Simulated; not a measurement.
# Bi8Tb6, r2SCAN: a self-consistent calculation at fixed positions

Program: an electronic-structure code (development build), plane waves with its own PAW datasets. The system is an isolated atom, molecule or cluster in a periodic box.

## Input

Lengths are in Å, energies in eV and positions fractional. Keys for the starting density, mixing and convergence are left out.

```yaml
crystal:
  lattice:
    - [15.005147, 0.0, 0.0]
    - [0.0, 15.005147, 0.0]
    - [0.0, 0.0, 15.005147]
  atoms:
    - { symbol: Bi, position: [0.5, 0.5, 0.5] }
    - { symbol: Tb, position: [0.5, 0.71227819, 0.5] }
    - { symbol: Tb, position: [0.5, 0.5, 0.28772181] }
    - { symbol: Tb, position: [0.5, 0.5, 0.71227819] }
    - { symbol: Tb, position: [0.5, 0.28772181, 0.5] }
    - { symbol: Tb, position: [0.28772181, 0.5, 0.5] }
    - { symbol: Bi, position: [0.5, 0.28772181, 0.71227819] }
    - { symbol: Tb, position: [0.71227819, 0.5, 0.5] }
    - { symbol: Bi, position: [0.5, 0.71227819, 0.71227819] }
    - { symbol: Bi, position: [0.71227819, 0.5, 0.71227819] }
    - { symbol: Bi, position: [0.71227819, 0.28772181, 0.5] }
    - { symbol: Bi, position: [0.28772181, 0.28772181, 0.5] }
    - { symbol: Bi, position: [0.28772181, 0.5, 0.28772181] }
    - { symbol: Bi, position: [0.5, 0.71227819, 0.28772181] }
kpoints:
  mp_grid: { grid: [1, 1, 1], shift: [0.0, 0.0, 0.0] }
magnetization:
  spin_polarized: false
scf:
  occupations: { method: fermi_dirac }
hamiltonian:
  pseudopotentials: { kind: paw }
  xc: r2scan
basis:
  ecutwfc: 500
```

## Result

- Free energy: -158989.3275 eV per cell, -11356.3805 eV per atom (its zero depends on the PAW datasets)
- Energy extrapolated to zero smearing: -158988.7136 eV per cell
- Valence electrons: 234
- k-points at the start of the run: 1
- Spin: not polarised

Electrons near each atom are the smooth valence density's integral over a sphere (radii in Å: Bi 1.40, Tb 1.40). The spheres may overlap, only waves up to 11 Å⁻¹ are summed, and the values aren't ionic charges.

| Atom | Electrons |
|---|---|
| Bi 1 | 13.09 |
| Tb 2 | 16.70 |
| Tb 3 | 16.72 |
| Tb 4 | 16.71 |
| Tb 5 | 16.71 |
| Tb 6 | 16.72 |
| Bi 7 | 12.80 |
| Tb 8 | 16.73 |
| Bi 9 | 12.82 |
| Bi 10 | 12.80 |
| Bi 11 | 12.81 |
| Bi 12 | 12.81 |
| Bi 13 | 12.81 |
| Bi 14 | 12.83 |

Long-wave Fourier components of the smooth valence density, as its integral over the cell times exp(-iG·r), in electrons:

| h k l | d, Å | Re | Im |
|---|---|---|---|
| 0 0 1 | 15.005 | -143 | 14.4 |
| 0 1 0 | 15.005 | -143 | -14.3 |
| 1 0 0 | 15.005 | -155 | -0.05 |
| 0 1 1 | 10.610 | 96.3 | 21.6 |
| 0 1 -1 | 10.610 | 69.0 | 28.1 |
| 1 0 1 | 10.610 | 58.0 | -14.0 |
| 1 0 -1 | 10.610 | 113 | 13.9 |
| 1 1 0 | 10.610 | 85.3 | -7.58 |
| 1 -1 0 | 10.610 | 85.3 | 7.66 |
| 1 1 1 | 8.663 | -31.0 | -0.02 |
| 1 1 -1 | 8.663 | -57.6 | -6.29 |
| 1 -1 1 | 8.663 | -4.59 | 6.40 |
| 1 -1 -1 | 8.663 | -83.9 | -0.05 |
| 0 0 2 | 7.503 | 18.1 | -6.15 |

This state isn't known to be the ground state.
